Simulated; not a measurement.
# Ca4F7S, a composed functional: a self-consistent calculation at fixed positions

Program: an electronic-structure code (development build), plane waves with its own PAW datasets. The cell is a crystal's, with a point defect. It was generated, and needn't be a real material.

## Input

Lengths are in Å, energies in eV and positions fractional. Keys for the starting density, mixing and convergence are left out.

```yaml
crystal:
  lattice:
    - [3.050619, 5.337018, 0.030081]
    - [-3.023811, 5.321541, -0.041286]
    - [0.115775, -0.010495, 9.711476]
  atoms:
    - { symbol: Ca, position: [0.304261, 0.315742, 0.082955] }
    - { symbol: Ca, position: [0.653712, 0.672809, 0.54224] }
    - { symbol: Ca, position: [0.299429, 0.354853, 0.461467] }
    - { symbol: Ca, position: [0.627381, 0.70097, 0.924971] }
    - { symbol: F, position: [0.027227, 0.998335, 0.018307] }
    - { symbol: F, position: [0.002596, 0.988665, 0.491053] }
    - { symbol: F, position: [0.851134, 0.804764, 0.243552] }
    - { symbol: F, position: [0.137991, 0.691932, 0.753623] }
    - { symbol: F, position: [0.308277, 0.83655, 0.236325] }
    - { symbol: F, position: [0.197008, 0.150228, 0.767316] }
    - { symbol: F, position: [0.826283, 0.319897, 0.221583] }
    - { symbol: S, position: [0.67878, 0.178366, 0.767301] }
kpoints:
  mp_grid: { grid: [4, 4, 2], shift: [0.0, 0.0, 0.0] }
magnetization:
  spin_polarized: false
scf:
  occupations: { method: fermi_dirac }
  lower_state_search: "off"
hamiltonian:
  pseudopotentials: { kind: paw }
  xc: { exchange: { slater: 0.22, rpw86: 0.78 }, correlation: pbe }
total_charge: -1
basis:
  ecutwfc: 420
```

## Result

- Free energy: -13823.9822 eV per cell, -1151.9985 eV per atom (its zero depends on the PAW datasets)
- Energy extrapolated to zero smearing: -13823.9110 eV per cell
- Valence electrons: 96
- k-points at the start of the run: 20
- Spin: not polarised

Electrons near each atom are the smooth valence density's integral over a sphere (radii in Å: Ca 1.40, F 0.96, S 1.32). The spheres may overlap, only waves up to 11 Å⁻¹ are summed, and the values aren't ionic charges.

| Atom | Electrons |
|---|---|
| Ca 1 | 8.12 |
| Ca 2 | 8.17 |
| Ca 3 | 8.18 |
| Ca 4 | 8.15 |
| F 5 | 6.53 |
| F 6 | 6.54 |
| F 7 | 6.54 |
| F 8 | 6.54 |
| F 9 | 6.53 |
| F 10 | 6.55 |
| F 11 | 6.53 |
| S 12 | 4.89 |

Long-wave Fourier components of the smooth valence density, as its integral over the cell times exp(-iG·r), in electrons:

| h k l | d, Å | Re | Im |
|---|---|---|---|
| 0 0 1 | 9.709 | 2.01 | -2.67 |
| 1 1 0 | 5.329 | 3.39 | -3.71 |
| 1 0 0 | 5.288 | 8.10 | -6.01 |
| 0 1 0 | 5.265 | 6.49 | 4.11 |
| 0 0 2 | 4.855 | -3.16 | -2.73 |
| 1 0 1 | 4.683 | 3.21 | -3.91 |
| 1 1 -1 | 4.676 | 0.85 | -1.51 |
| 0 1 -1 | 4.671 | 3.77 | -1.80 |
| 1 1 1 | 4.667 | -0.14 | -5.78 |
| 1 0 -1 | 4.606 | -3.40 | 1.88 |
| 0 1 1 | 4.587 | 3.28 | -1.85 |
| 1 0 2 | 3.611 | -6.50 | -1.54 |
| 0 1 -2 | 3.608 | 2.13 | -2.98 |
| 1 1 -2 | 3.593 | -3.94 | 0.50 |

This state isn't known to be the ground state.
